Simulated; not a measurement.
# Ag2La2KBe3, r2SCAN: a self-consistent calculation at fixed positions

Program: an electronic-structure code (development build), plane waves with its own PAW datasets. The cell is a stack of two films. It was generated, and needn't be a real material.

## Input

Lengths are in Å, energies in eV and positions fractional. Keys for the starting density, mixing and convergence are left out.

```yaml
crystal:
  lattice:
    - [3.777566, 0.025482, 0.009906]
    - [-0.025482, -3.785177, 0.003589]
    - [0.031453, -0.011397, 12.055637]
  atoms:
    - { symbol: Ag, position: [0.328511, 0.487386, 0.076808] }
    - { symbol: Ag, position: [0.355974, 0.473272, 0.391686] }
    - { symbol: La, position: [0.836008, 0.985636, 0.234368] }
    - { symbol: La, position: [0.830135, 0.012286, 0.539437] }
    - { symbol: K, position: [0.584254, 0.344367, 0.875451] }
    - { symbol: Be, position: [0.594261, 0.872793, 0.718822] }
    - { symbol: Be, position: [0.089033, 0.876824, 0.878196] }
    - { symbol: Be, position: [0.07787, 0.398982, 0.725711] }
kpoints:
  mp_grid: { grid: [5, 5, 2], shift: [0.5, 0.5, 0.5] }
magnetization:
  spin_polarized: false
scf:
  occupations: { method: gaussian, width: 0.0332 }
  lower_state_search: "off"
hamiltonian:
  pseudopotentials: { kind: paw }
  xc: r2scan
basis:
  ecutwfc: 500
```

## Result

- Free energy: -29552.7817 eV per cell, -3694.0977 eV per atom (its zero depends on the PAW datasets)
- Energy extrapolated to zero smearing: -29552.7802 eV per cell
- Valence electrons: 75
- k-points at the start of the run: 25
- Spin: not polarised

Electrons near each atom are the smooth valence density's integral over a sphere (radii in Å: Ag 1.40, La 1.40, K 1.40, Be 1.31). The spheres may overlap, only waves up to 11 Å⁻¹ are summed, and the values aren't ionic charges.

| Atom | Electrons |
|---|---|
| Ag 1 | 18.04 |
| Ag 2 | 18.16 |
| La 3 | 8.16 |
| La 4 | 8.32 |
| K 5 | 8.21 |
| Be 6 | 1.75 |
| Be 7 | 1.49 |
| Be 8 | 1.57 |

Long-wave Fourier components of the smooth valence density, as its integral over the cell times exp(-iG·r), in electrons:

| h k l | d, Å | Re | Im |
|---|---|---|---|
| 0 0 1 | 12.056 | -0.12 | -16.8 |
| 0 0 2 | 6.028 | 9.73 | 5.06 |
| 0 0 3 | 4.019 | -1.34 | -15.2 |
| 0 1 0 | 3.785 | -20.7 | -7.77 |
| 1 0 0 | 3.777 | -14.8 | -12.1 |
| 0 1 1 | 3.613 | -6.70 | 7.87 |
| 1 0 1 | 3.610 | -15.8 | -1.07 |
| 0 1 -1 | 3.609 | -9.54 | -11.3 |
| 1 0 -1 | 3.599 | 7.14 | -8.34 |
| 1 0 2 | 3.208 | -4.75 | -17.5 |
| 0 1 2 | 3.208 | -5.26 | -9.21 |
| 0 1 -2 | 3.203 | -15.8 | 5.63 |
| 1 0 -2 | 3.193 | -6.45 | -0.89 |
| 0 0 4 | 3.014 | -15.1 | -7.66 |

This state isn't known to be the ground state.
